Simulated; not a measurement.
# F8Ba2Cu2, r2SCAN: a self-consistent calculation at fixed positions

Program: an electronic-structure code (development build), plane waves with its own PAW datasets. The cell matches entry 1534092 of the Crystallography Open Database, at 0.972 times its volume per atom.

## Input

Lengths are in Å, energies in eV and positions fractional. Keys for the starting density, mixing and convergence are left out.

```yaml
crystal:
  lattice:
    - [2.21686301, 6.9200201, 0.0]
    - [2.21686301, -6.9200201, 0.0]
    - [0.0, 0.0, -5.49857308]
  atoms:
    - { symbol: F, position: [0.9321, 0.0679, 0.965] }
    - { symbol: F, position: [0.0679, 0.9321, 0.465] }
    - { symbol: F, position: [0.4812, 0.5188, 0.6635] }
    - { symbol: F, position: [0.5188, 0.4812, 0.1635] }
    - { symbol: F, position: [0.302, 0.698, 0.7573] }
    - { symbol: F, position: [0.698, 0.302, 0.2573] }
    - { symbol: F, position: [0.3291, 0.6709, 0.245] }
    - { symbol: F, position: [0.6709, 0.3291, 0.745] }
    - { symbol: Ba, position: [0.137, 0.863, 0.0] }
    - { symbol: Ba, position: [0.863, 0.137, 0.5] }
    - { symbol: Cu, position: [0.4074, 0.5926, 0.9761] }
    - { symbol: Cu, position: [0.5926, 0.4074, 0.4761] }
  symmetry: { detect: false, time_reversal: true }
kpoints:
  mp_grid: { grid: [4, 4, 4], shift: [0.5, 0.5, 0.5] }
magnetization:
  spin_polarized: true
scf:
  occupations: { method: methfessel_paxton, width: 0.0576 }
  lower_state_search: "off"
hamiltonian:
  pseudopotentials: { kind: paw }
  xc: r2scan
basis:
  ecutwfc: 500
```

## Result

- Free energy: -31682.5567 eV per cell, -2640.2131 eV per atom (its zero depends on the PAW datasets)
- Energy extrapolated to zero smearing: -31682.5567 eV per cell
- Valence electrons: 114
- k-points at the start of the run: 32
- Spin: collinear
- Total spin moment of the cell: about 0.0 μB

Electrons near each atom are the smooth valence density's integral over a sphere (radii in Å: F 0.96, Ba 1.40, Cu 1.40). The spheres may overlap, only waves up to 11 Å⁻¹ are summed, and the values aren't ionic charges. The spin moments are the program's own, from other spheres that don't overlap.

| Atom | Electrons | Spin moment, μB |
|---|---|---|
| F 1 | 6.73 | 0.01 |
| F 2 | 6.73 | -0.01 |
| F 3 | 6.78 | 0.02 |
| F 4 | 6.78 | -0.02 |
| F 5 | 6.76 | -0.06 |
| F 6 | 6.76 | 0.06 |
| F 7 | 6.77 | -0.06 |
| F 8 | 6.77 | 0.06 |
| Ba 9 | 7.32 | 0.00 |
| Ba 10 | 7.32 | 0.00 |
| Cu 11 | 19.20 | -0.74 |
| Cu 12 | 19.20 | 0.74 |

Long-wave Fourier components of the smooth valence density, as its integral over the cell times exp(-iG·r), in electrons:

| h k l | d, Å | Re | Im |
|---|---|---|---|
| 1 -1 0 | 6.920 | 15.6 | 0.00 |
| 1 -1 1 | 4.305 | -6.17 | 26.9 |
| 1 -1 -1 | 4.305 | 6.17 | 26.9 |
| 0 1 0 | 4.222 | -30.7 | 0.00 |
| 1 0 0 | 4.222 | -30.7 | 0.00 |
| 2 -2 0 | 3.460 | -22.0 | 0.00 |
| 0 1 1 | 3.349 | -3.36 | 18.0 |
| 0 1 -1 | 3.349 | 3.36 | 18.0 |
| 1 0 1 | 3.349 | 3.36 | -18.0 |
| 1 0 -1 | 3.349 | -3.36 | -18.0 |
| 1 -2 0 | 3.197 | 12.1 | 0.00 |
| 2 -1 0 | 3.197 | 12.1 | 0.00 |
| 2 -2 1 | 2.929 | -9.19 | 29.7 |
| 2 -2 -1 | 2.929 | 9.19 | 29.7 |

This state isn't known to be the ground state.
